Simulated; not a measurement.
# B2Cu3Sm, PBE: a self-consistent calculation at fixed positions

Program: an electronic-structure code (development build), plane waves with its own PAW datasets. The cell is a known structure type with other elements put in, at an estimated volume. It was generated, and needn't be a real material.

## Input

Lengths are in Å, energies in eV and positions fractional. Keys for the starting density, mixing and convergence are left out.

```yaml
crystal:
  lattice:
    - [5.57045415, 0.0, 0.0]
    - [-2.78522758, 4.82415891, 0.0]
    - [0.0, 0.0, 3.01565263]
  atoms:
    - { symbol: B, position: [0.3333, 0.6667, 0.0], spin: 0.6 }
    - { symbol: B, position: [0.6666, 0.3333, 0.0], spin: 0.6 }
    - { symbol: Cu, position: [0.5, 0.0, 0.5], spin: 2.0 }
    - { symbol: Cu, position: [0.5, 0.5, 0.5], spin: 2.0 }
    - { symbol: Cu, position: [0.0, 0.5, 0.5], spin: 2.0 }
    - { symbol: Sm, position: [0.0, 0.0, 0.0], spin: 3.0 }
kpoints:
  mp_grid: { grid: [4, 4, 6], shift: [0.0, 0.0, 0.5] }
magnetization:
  spin_polarized: true
scf:
  occupations: { method: cold, width: 0.112 }
  lower_state_search: "off"
hamiltonian:
  pseudopotentials: { kind: paw }
  xc: pbe
basis:
  ecutwfc: 420
```

## Result

- Free energy: -28430.8839 eV per cell, -4738.4807 eV per atom (its zero depends on the PAW datasets)
- Valence electrons: 79
- Spin: collinear
- Total spin moment of the cell: about 6.1 μB

Electrons near each atom are the smooth valence density's integral over a sphere (radii in Å: B 1.15, Cu 1.40, Sm 1.40). The spheres may overlap, only waves up to 11 Å⁻¹ are summed, and the values aren't ionic charges. The spin moments are the program's own, from other spheres that don't overlap.

| Atom | Electrons | Spin moment, μB |
|---|---|---|
| B 1 | 2.67 | -0.01 |
| B 2 | 2.67 | -0.01 |
| Cu 3 | 18.79 | 0.02 |
| Cu 4 | 18.80 | 0.02 |
| Cu 5 | 18.80 | 0.02 |
| Sm 6 | 13.90 | 5.67 |

Long-wave Fourier components of the smooth valence density, as its integral over the cell times exp(-iG·r), in electrons:

| h k l | d, Å | Re | Im |
|---|---|---|---|
| 0 1 0 | 4.824 | -6.96 | 0.00 |
| 1 0 0 | 4.824 | -6.96 | 0.00 |
| 1 -1 0 | 4.824 | -6.96 | 0.00 |
| 0 0 1 | 3.016 | -32.2 | 0.00 |
| 1 1 0 | 2.785 | -3.66 | 0.00 |
| 1 -2 0 | 2.785 | -3.66 | 0.00 |
| 2 -1 0 | 2.785 | -3.66 | 0.00 |
| 0 1 1 | 2.557 | 19.8 | 0.00 |
| 0 1 -1 | 2.557 | 19.8 | 0.00 |
| 1 0 1 | 2.557 | 19.7 | 0.00 |
| 1 0 -1 | 2.557 | 19.7 | 0.00 |
| 1 -1 1 | 2.557 | 19.7 | 0.00 |
| 1 -1 -1 | 2.557 | 19.7 | 0.00 |
| 0 2 0 | 2.412 | 44.7 | 0.00 |

This state isn't known to be the ground state. An open f shell has many self-consistent states, and a run often ends in a higher one.
